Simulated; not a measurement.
# Lu2, PBEsol: a self-consistent calculation at fixed positions

Program: an electronic-structure code (development build), plane waves with its own PAW datasets. The cell is a known structure type with other elements put in, at an estimated volume. It was generated, and needn't be a real material.

## Input

Lengths are in Å, energies in eV and positions fractional. Keys for the starting density, mixing and convergence are left out.

```yaml
crystal:
  lattice:
    - [1.8122057, 3.10440633, -0.03787318]
    - [-1.82473493, 3.11163995, -0.03993214]
    - [0.00326638, -0.07126463, 5.66910124]
  atoms:
    - { symbol: Lu, position: [0.260017, 0.424889, 0.280999] }
    - { symbol: Lu, position: [0.638786, 0.734468, 0.773156] }
kpoints:
  mp_grid: { grid: [6, 6, 3], shift: [0.5, 0.0, 0.0] }
magnetization:
  spin_polarized: false
scf:
  occupations: { method: fermi_dirac }
  lower_state_search: "off"
hamiltonian:
  pseudopotentials: { kind: paw }
  xc: pbesol
basis:
  ecutwfc: 420
```

## Result

- Free energy: -29222.8010 eV per cell, -14611.4005 eV per atom (its zero depends on the PAW datasets)
- Energy extrapolated to zero smearing: -29222.7345 eV per cell
- Valence electrons: 50
- k-points at the start of the run: 54
- Spin: not polarised

Electrons near each atom are the smooth valence density's integral over a sphere (radii in Å: Lu 1.40). The spheres may overlap, only waves up to 11 Å⁻¹ are summed, and the values aren't ionic charges.

| Atom | Electrons |
|---|---|
| Lu 1 | 22.78 |
| Lu 2 | 22.78 |

Long-wave Fourier components of the smooth valence density, as its integral over the cell times exp(-iG·r), in electrons:

| h k l | d, Å | Re | Im |
|---|---|---|---|
| 0 0 1 | 5.668 | -1.08 | 0.18 |
| 0 1 0 | 3.144 | -17.3 | 9.50 |
| 1 0 0 | 3.134 | -12.4 | -4.08 |
| 1 1 0 | 3.107 | -19.1 | 3.54 |
| 0 0 2 | 2.834 | -31.1 | 11.0 |
| 0 1 -1 | 2.766 | 25.9 | -8.87 |
| 1 0 -1 | 2.756 | 26.9 | 14.3 |
| 1 1 -1 | 2.754 | -26.5 | 0.33 |
| 0 1 1 | 2.734 | -20.6 | 16.3 |
| 1 0 1 | 2.729 | -29.3 | -4.37 |
| 1 1 1 | 2.696 | 25.3 | -9.34 |
| 1 1 -2 | 2.120 | 15.8 | 2.51 |
| 0 1 -2 | 2.119 | 13.8 | -2.23 |
| 1 0 -2 | 2.114 | 6.91 | 5.34 |

This state isn't known to be the ground state.
